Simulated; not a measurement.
# SiI3Mn, BLYP: a self-consistent calculation at fixed positions

Program: an electronic-structure code (development build), plane waves with its own PAW datasets. The cell is a known structure type with other elements put in, then strained and with its atoms displaced. It was generated, and needn't be a real material.

## Input

Lengths are in Å, energies in eV and positions fractional. Keys for the starting density, mixing and convergence are left out.

```yaml
crystal:
  lattice:
    - [6.198435, 0.010422, 0.002652]
    - [0.010422, 6.197213, 0.001218]
    - [0.002652, 0.001218, 6.175198]
  atoms:
    - { symbol: Si, position: [0.520649, 0.434417, 0.512377] }
    - { symbol: I, position: [0.015719, 0.499213, 0.462772] }
    - { symbol: I, position: [0.484619, 0.023197, 0.49985] }
    - { symbol: I, position: [0.511742, 0.527254, 0.992674] }
    - { symbol: Mn, position: [0.970665, 0.061996, 0.991487] }
kpoints:
  mp_grid: { grid: [3, 3, 3], shift: [0.5, 0.5, 0.5] }
magnetization:
  spin_polarized: false
scf:
  occupations: { method: methfessel_paxton, width: 0.1832 }
  lower_state_search: "off"
hamiltonian:
  pseudopotentials: { kind: paw }
  xc: blyp
basis:
  ecutwfc: 420
```

## Result

- Free energy: -27131.6772 eV per cell, -5426.3354 eV per atom (its zero depends on the PAW datasets)
- Energy extrapolated to zero smearing: -27131.7008 eV per cell
- Valence electrons: 70
- k-points at the start of the run: 14
- Spin: not polarised

Electrons near each atom are the smooth valence density's integral over a sphere (radii in Å: Si 1.40, I 1.40, Mn 1.40). The spheres may overlap, only waves up to 11 Å⁻¹ are summed, and the values aren't ionic charges.

| Atom | Electrons |
|---|---|
| Si 1 | 2.74 |
| I 2 | 15.03 |
| I 3 | 15.09 |
| I 4 | 15.03 |
| Mn 5 | 13.60 |

Long-wave Fourier components of the smooth valence density, as its integral over the cell times exp(-iG·r), in electrons:

| h k l | d, Å | Re | Im |
|---|---|---|---|
| 1 0 0 | 6.198 | -4.42 | 1.03 |
| 0 1 0 | 6.197 | -5.09 | -5.90 |
| 0 0 1 | 6.175 | -3.87 | -1.85 |
| 1 1 0 | 4.390 | 0.45 | -3.24 |
| 1 0 1 | 4.377 | 0.73 | 2.31 |
| 1 -1 0 | 4.375 | -0.73 | 5.09 |
| 0 1 1 | 4.375 | 0.16 | 3.21 |
| 0 1 -1 | 4.373 | -0.17 | -2.53 |
| 1 0 -1 | 4.373 | 1.70 | 8.59 |
| 1 1 1 | 3.579 | 44.1 | -3.25 |
| 1 1 -1 | 3.576 | 43.1 | -11.0 |
| 1 -1 1 | 3.571 | 42.0 | 13.4 |
| 1 -1 -1 | 3.569 | 42.2 | 5.84 |
| 2 0 0 | 3.099 | 41.6 | 1.97 |

This state isn't known to be the ground state.
